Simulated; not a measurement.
# Al2HgSe4, a composed functional: a self-consistent calculation at fixed positions

Program: an electronic-structure code (development build), plane waves with its own PAW datasets. The cell is a known structure type with other elements put in, at an estimated volume, with no exact symmetry. It was generated, and needn't be a real material.

## Input

Lengths are in Å, energies in eV and positions fractional. Keys for the starting density, mixing and convergence are left out.

```yaml
crystal:
  lattice:
    - [0.05420831, 5.66788806, 0.11746077]
    - [5.67956284, 0.05420831, -0.00973084]
    - [2.87603979, 2.7505427, -5.32849837]
  atoms:
    - { symbol: Al, position: [0.754347, 0.253798, 0.493099] }
    - { symbol: Hg, position: [0.002067, 0.000103, 0.004646] }
    - { symbol: Se, position: [0.40335, 0.413529, 0.72367] }
    - { symbol: Se, position: [0.582326, 0.124274, 0.277957] }
    - { symbol: Se, position: [0.86762, 0.866856, 0.721551] }
    - { symbol: Se, position: [0.133703, 0.605061, 0.276205] }
    - { symbol: Al, position: [0.506431, 0.494357, 0.990021] }
kpoints:
  mp_grid: { grid: [4, 4, 4], shift: [0.5, 0.5, 0.5] }
magnetization:
  spin_polarized: false
scf:
  occupations: { method: gaussian, width: 0.029 }
  lower_state_search: "off"
hamiltonian:
  pseudopotentials: { kind: paw }
  xc: { exchange: { b88: 0.72, rpbe: 0.28 }, correlation: pbe }
basis:
  ecutwfc: 420
```

## Result

- Free energy: -36847.8019 eV per cell, -5263.9717 eV per atom (its zero depends on the PAW datasets)
- Energy extrapolated to zero smearing: -36847.8019 eV per cell
- Valence electrons: 90
- k-points at the start of the run: 32
- Spin: not polarised

Electrons near each atom are the smooth valence density's integral over a sphere (radii in Å: Al 1.40, Hg 1.40, Se 1.40). The spheres may overlap, only waves up to 11 Å⁻¹ are summed, and the values aren't ionic charges.

| Atom | Electrons |
|---|---|
| Al 1 | 2.33 |
| Hg 2 | 18.66 |
| Se 3 | 15.19 |
| Se 4 | 15.20 |
| Se 5 | 15.19 |
| Se 6 | 15.15 |
| Al 7 | 2.37 |

Long-wave Fourier components of the smooth valence density, as its integral over the cell times exp(-iG·r), in electrons:

| h k l | d, Å | Re | Im |
|---|---|---|---|
| 0 0 1 | 5.379 | 7.41 | -0.45 |
| 1 0 0 | 5.099 | 10.3 | 0.29 |
| 0 1 1 | 5.030 | 11.1 | -0.90 |
| 0 1 0 | 5.014 | 11.3 | 0.25 |
| 1 0 1 | 4.928 | 10.1 | -1.57 |
| 1 1 1 | 4.049 | 15.8 | -0.79 |
| 1 -1 0 | 3.972 | 15.6 | -0.55 |
| 1 1 0 | 3.277 | 14.3 | 44.5 |
| 1 -1 -1 | 3.245 | 16.0 | -44.4 |
| 1 1 2 | 3.194 | 14.4 | -44.7 |
| 1 -1 1 | 3.148 | 12.4 | 43.3 |
| 1 0 -1 | 3.088 | 17.5 | -0.71 |
| 0 1 2 | 3.038 | 16.6 | -2.21 |
| 0 1 -1 | 3.026 | 15.9 | 1.59 |

This state isn't known to be the ground state.
